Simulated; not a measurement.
# S4GeHgCu2Al3CePd2, PBE: a self-consistent calculation at fixed positions

Program: an electronic-structure code (development build), plane waves with its own PAW datasets. The cell is a stack of two films. It was generated, and needn't be a real material.

## Input

Lengths are in Å, energies in eV and positions fractional. Keys for the starting density, mixing and convergence are left out.

```yaml
crystal:
  lattice:
    - [5.417656, -0.043597, -0.091592]
    - [0.038659, -4.958646, 0.05976]
    - [-0.17851, -0.131349, 11.083262]
  atoms:
    - { symbol: S, position: [0.939437, 0.215512, 0.353642] }
    - { symbol: S, position: [0.991118, 0.720438, 0.079421] }
    - { symbol: S, position: [0.490387, 0.649849, 0.346985] }
    - { symbol: S, position: [0.464289, 0.159518, 0.067401] }
    - { symbol: Ge, position: [0.699876, 0.437754, 0.485169] }
    - { symbol: Hg, position: [0.239374, 0.937465, 0.493973] }
    - { symbol: Cu, position: [0.715389, 0.928404, 0.211817] }
    - { symbol: Cu, position: [0.208818, 0.427473, 0.19374] }
    - { symbol: Al, position: [0.281657, 0.053321, 0.805981] }
    - { symbol: Al, position: [0.538813, 0.046023, 0.624017] }
    - { symbol: Al, position: [0.013551, 0.033756, 0.625175] }
    - { symbol: Ce, position: [0.804128, 0.540361, 0.805652] }
    - { symbol: Pd, position: [0.30891, 0.533013, 0.688952] }
    - { symbol: Pd, position: [0.2846, 0.549445, 0.955287] }
kpoints:
  mp_grid: { grid: [4, 4, 2], shift: [0.0, 0.0, 0.5] }
magnetization:
  spin_polarized: false
scf:
  occupations: { method: fermi_dirac }
  lower_state_search: "off"
hamiltonian:
  pseudopotentials: { kind: paw }
  xc: pbe
basis:
  ecutwfc: 420
```

## Result

- Free energy: -57099.2797 eV per cell, -4078.5200 eV per atom (its zero depends on the PAW datasets)
- Energy extrapolated to zero smearing: -57099.0551 eV per cell
- Valence electrons: 153
- k-points at the start of the run: 16
- Spin: not polarised

Electrons near each atom are the smooth valence density's integral over a sphere (radii in Å: S 1.32, Ge 1.40, Hg 1.40, Cu 1.40, Al 1.40, Ce 1.40, Pd 1.40). The spheres may overlap, only waves up to 11 Å⁻¹ are summed, and the values aren't ionic charges.

| Atom | Electrons |
|---|---|
| S 1 | 5.35 |
| S 2 | 5.37 |
| S 3 | 5.48 |
| S 4 | 5.22 |
| Ge 5 | 13.14 |
| Hg 6 | 19.08 |
| Cu 7 | 18.45 |
| Cu 8 | 18.50 |
| Al 9 | 2.03 |
| Al 10 | 2.58 |
| Al 11 | 3.13 |
| Ce 12 | 9.24 |
| Pd 13 | 17.26 |
| Pd 14 | 17.30 |

Long-wave Fourier components of the smooth valence density, as its integral over the cell times exp(-iG·r), in electrons:

| h k l | d, Å | Re | Im |
|---|---|---|---|
| 0 0 1 | 11.076 | -7.18 | -14.1 |
| 0 0 2 | 5.538 | -2.78 | -14.0 |
| 1 0 0 | 5.415 | -8.59 | -27.8 |
| 0 1 0 | 4.957 | -28.2 | 10.0 |
| 1 0 -1 | 4.930 | -10.6 | -1.18 |
| 1 0 1 | 4.802 | 16.3 | -9.08 |
| 0 1 1 | 4.566 | -20.5 | -17.6 |
| 0 1 -1 | 4.484 | -10.6 | 22.7 |
| 1 0 -2 | 3.938 | 7.16 | -14.3 |
| 1 0 2 | 3.809 | -12.6 | -12.1 |
| 0 1 2 | 3.739 | 4.47 | -2.24 |
| 0 0 3 | 3.692 | -24.3 | 8.14 |
| 1 1 0 | 3.687 | 4.30 | 20.6 |
| 0 1 -2 | 3.650 | 6.87 | 4.15 |

This state isn't known to be the ground state.
